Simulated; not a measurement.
# TiGe2Cl6, r2SCAN: a self-consistent calculation at fixed positions

Program: an electronic-structure code (development build), plane waves with its own PAW datasets. The cell is a known structure type with other elements put in, at an estimated volume. It was generated, and needn't be a real material.

## Input

Lengths are in Å, energies in eV and positions fractional. Keys for the starting density, mixing and convergence are left out.

```yaml
crystal:
  lattice:
    - [0.0, 4.59685177, 4.59685177]
    - [4.59685177, 0.0, 4.59685177]
    - [4.59685177, 4.59685177, 0.0]
  atoms:
    - { symbol: Ti, position: [0.0, 0.0, 0.0] }
    - { symbol: Ge, position: [0.25, 0.25, 0.25] }
    - { symbol: Ge, position: [0.75, 0.75, 0.75] }
    - { symbol: Cl, position: [0.765, 0.235, 0.235] }
    - { symbol: Cl, position: [0.235, 0.765, 0.235] }
    - { symbol: Cl, position: [0.235, 0.765, 0.765] }
    - { symbol: Cl, position: [0.765, 0.235, 0.765] }
    - { symbol: Cl, position: [0.235, 0.235, 0.765] }
    - { symbol: Cl, position: [0.765, 0.765, 0.235] }
kpoints:
  mp_grid: { grid: [4, 4, 4], shift: [0.0, 0.0, 0.0] }
magnetization:
  spin_polarized: false
scf:
  occupations: { method: fermi_dirac, width: 0.0781 }
  lower_state_search: "off"
hamiltonian:
  pseudopotentials: { kind: paw }
  xc: r2scan
basis:
  ecutwfc: 500
```

## Result

- Free energy: -17616.9186 eV per cell, -1957.4354 eV per atom (its zero depends on the PAW datasets)
- Energy extrapolated to zero smearing: -17616.8402 eV per cell
- Valence electrons: 82
- k-points at the start of the run: 8
- Spin: not polarised

Electrons near each atom are the smooth valence density's integral over a sphere (radii in Å: Ti 1.40, Ge 1.40, Cl 1.28). The spheres may overlap, only waves up to 11 Å⁻¹ are summed, and the values aren't ionic charges.

| Atom | Electrons |
|---|---|
| Ti 1 | 12.22 |
| Ge 2 | 12.09 |
| Ge 3 | 12.09 |
| Cl 4 | 6.33 |
| Cl 5 | 6.33 |
| Cl 6 | 6.33 |
| Cl 7 | 6.33 |
| Cl 8 | 6.33 |
| Cl 9 | 6.33 |

Long-wave Fourier components of the smooth valence density, as its integral over the cell times exp(-iG·r), in electrons:

| h k l | d, Å | Re | Im |
|---|---|---|---|
| 0 1 0 | 5.308 | 13.0 | 0.00 |
| 1 0 0 | 5.308 | 13.0 | 0.00 |
| 1 1 1 | 5.308 | 13.0 | 0.00 |
| 0 0 1 | 5.308 | 13.0 | 0.00 |
| 0 1 1 | 4.597 | -2.80 | 0.00 |
| 1 0 1 | 4.597 | -2.80 | 0.00 |
| 1 1 0 | 4.597 | -2.80 | 0.00 |
| 1 -1 0 | 3.251 | 19.9 | 0.00 |
| 1 2 1 | 3.251 | 19.9 | 0.00 |
| 2 1 1 | 3.251 | 19.9 | 0.00 |
| 0 1 -1 | 3.251 | 19.9 | 0.00 |
| 1 0 -1 | 3.251 | 19.9 | 0.00 |
| 1 1 2 | 3.251 | 19.9 | 0.00 |
| 1 -1 1 | 2.772 | 6.22 | 0.00 |

This state isn't known to be the ground state.
